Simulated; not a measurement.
# Ag3Te3As3, a composed functional: a self-consistent calculation at fixed positions

Program: an electronic-structure code (development build), plane waves with its own PAW datasets. The cell is a known structure type with other elements put in, then strained and with its atoms displaced. It was generated, and needn't be a real material.

## Input

Lengths are in Å, energies in eV and positions fractional. Keys for the starting density, mixing and convergence are left out.

```yaml
crystal:
  lattice:
    - [7.530453, -0.008527, -0.000441]
    - [-3.772611, 6.530863, -0.005419]
    - [-0.000261, -0.00386, 4.458639]
  atoms:
    - { symbol: Ag, position: [0.248243, 0.008147, 0.990765] }
    - { symbol: Ag, position: [0.759791, 0.727099, 0.093865] }
    - { symbol: Ag, position: [0.029841, 0.233604, 0.994243] }
    - { symbol: Te, position: [0.600468, 0.982105, 0.45031] }
    - { symbol: Te, position: [0.460009, 0.455931, 0.469334] }
    - { symbol: Te, position: [0.963574, 0.562693, 0.436624] }
    - { symbol: As, position: [0.407755, 0.761788, 0.997396] }
    - { symbol: As, position: [0.666699, 0.28947, 0.979992] }
    - { symbol: As, position: [0.993948, 0.986321, 0.486036] }
kpoints:
  mp_grid: { grid: [3, 3, 4], shift: [0.0, 0.0, 0.0] }
magnetization:
  spin_polarized: false
scf:
  occupations: { method: gaussian, width: 0.0218 }
  lower_state_search: "off"
hamiltonian:
  pseudopotentials: { kind: paw }
  xc: { exchange: { rpw86: 0.34, b88: 0.66 }, correlation: pbe }
basis:
  ecutwfc: 420
```

## Result

- Free energy: -58508.1948 eV per cell, -6500.9105 eV per atom (its zero depends on the PAW datasets)
- Energy extrapolated to zero smearing: -58508.1936 eV per cell
- Valence electrons: 150
- k-points at the start of the run: 19
- Spin: not polarised

Electrons near each atom are the smooth valence density's integral over a sphere (radii in Å: Ag 1.40, Te 1.40, As 1.40). The spheres may overlap, only waves up to 11 Å⁻¹ are summed, and the values aren't ionic charges.

| Atom | Electrons |
|---|---|
| Ag 1 | 17.98 |
| Ag 2 | 18.09 |
| Ag 3 | 17.90 |
| Te 4 | 14.06 |
| Te 5 | 13.97 |
| Te 6 | 13.94 |
| As 7 | 13.91 |
| As 8 | 13.73 |
| As 9 | 13.87 |

Long-wave Fourier components of the smooth valence density, as its integral over the cell times exp(-iG·r), in electrons:

| h k l | d, Å | Re | Im |
|---|---|---|---|
| 1 -1 0 | 6.529 | 10.9 | -2.60 |
| 0 1 0 | 6.527 | 15.2 | 3.64 |
| 1 0 0 | 6.516 | 2.42 | 9.44 |
| 0 0 1 | 4.459 | 21.4 | -17.3 |
| 1 -2 0 | 3.771 | 0.76 | -1.21 |
| 2 -1 0 | 3.765 | 13.0 | -2.89 |
| 1 1 0 | 3.764 | 0.60 | -22.6 |
| 0 1 -1 | 3.684 | -0.82 | -9.13 |
| 1 -1 1 | 3.683 | -5.10 | -8.02 |
| 1 0 -1 | 3.681 | -12.4 | -6.57 |
| 1 -1 -1 | 3.681 | -3.59 | 3.74 |
| 0 1 1 | 3.679 | 21.4 | -2.52 |
| 1 0 1 | 3.678 | 7.91 | -9.00 |
| 2 -2 0 | 3.265 | 9.91 | -1.25 |

This state isn't known to be the ground state.
